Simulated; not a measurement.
# CuCs2F6, PBEsol: a self-consistent calculation at fixed positions

Program: an electronic-structure code (development build), plane waves with its own PAW datasets. The cell is a known structure type with other elements put in, at an estimated volume. It was generated, and needn't be a real material.

## Input

Lengths are in Å, energies in eV and positions fractional. Keys for the starting density, mixing and convergence are left out.

```yaml
crystal:
  lattice:
    - [3.058411, 5.297323, 0.0]
    - [-3.058411, 5.297323, 0.0]
    - [0.0, 0.0, 4.910318]
  atoms:
    - { symbol: Cu, position: [0.0, 0.0, 0.5] }
    - { symbol: Cs, position: [0.6667, 0.6666, 0.20338] }
    - { symbol: Cs, position: [0.3333, 0.3334, 0.79662] }
    - { symbol: F, position: [0.15652, 0.15648, 0.2798] }
    - { symbol: F, position: [0.687, 0.15652, 0.2798] }
    - { symbol: F, position: [0.15648, 0.687, 0.2798] }
    - { symbol: F, position: [0.313, 0.84352, 0.7202] }
    - { symbol: F, position: [0.84352, 0.84348, 0.7202] }
    - { symbol: F, position: [0.84348, 0.313, 0.7202] }
kpoints:
  mp_grid: { grid: [4, 4, 4], shift: [0.0, 0.0, 0.5] }
magnetization:
  spin_polarized: false
scf:
  occupations: { method: fermi_dirac }
  lower_state_search: "off"
hamiltonian:
  pseudopotentials: { kind: paw }
  xc: pbesol
basis:
  ecutwfc: 420
```

## Result

- Free energy: -22563.3263 eV per cell, -2507.0363 eV per atom (its zero depends on the PAW datasets)
- Energy extrapolated to zero smearing: -22563.2095 eV per cell
- Valence electrons: 79
- k-points at the start of the run: 20
- Spin: not polarised

Electrons near each atom are the smooth valence density's integral over a sphere (radii in Å: Cu 1.40, Cs 1.40, F 0.96). The spheres may overlap, only waves up to 11 Å⁻¹ are summed, and the values aren't ionic charges.

| Atom | Electrons |
|---|---|
| Cu 1 | 18.85 |
| Cs 2 | 6.70 |
| Cs 3 | 6.70 |
| F 4 | 6.58 |
| F 5 | 6.58 |
| F 6 | 6.58 |
| F 7 | 6.58 |
| F 8 | 6.58 |
| F 9 | 6.58 |

Long-wave Fourier components of the smooth valence density, as the integral over the cell of the density times exp(-iG·r), in electrons:

| h k l | d, Å | Re | Im |
|---|---|---|---|
| 0 1 0 | 5.297 | 20.3 | 0.00 |
| 1 0 0 | 5.297 | 20.3 | 0.00 |
| 1 1 0 | 5.297 | 20.3 | 0.00 |
| 0 0 1 | 4.910 | -20.5 | 0.00 |
| 0 1 1 | 3.601 | -19.7 | 0.00 |
| 0 1 -1 | 3.601 | -16.1 | 0.00 |
| 1 0 1 | 3.601 | -19.7 | 0.00 |
| 1 0 -1 | 3.601 | -16.1 | 0.00 |
| 1 1 1 | 3.601 | -16.1 | 0.00 |
| 1 1 -1 | 3.601 | -19.7 | 0.00 |
| 1 -1 0 | 3.058 | 9.89 | -0.01 |
| 1 2 0 | 3.058 | 9.89 | -0.01 |
| 2 1 0 | 3.058 | 9.89 | 0.01 |
| 0 2 0 | 2.649 | -3.68 | 0.00 |

This state isn't known to be the ground state.
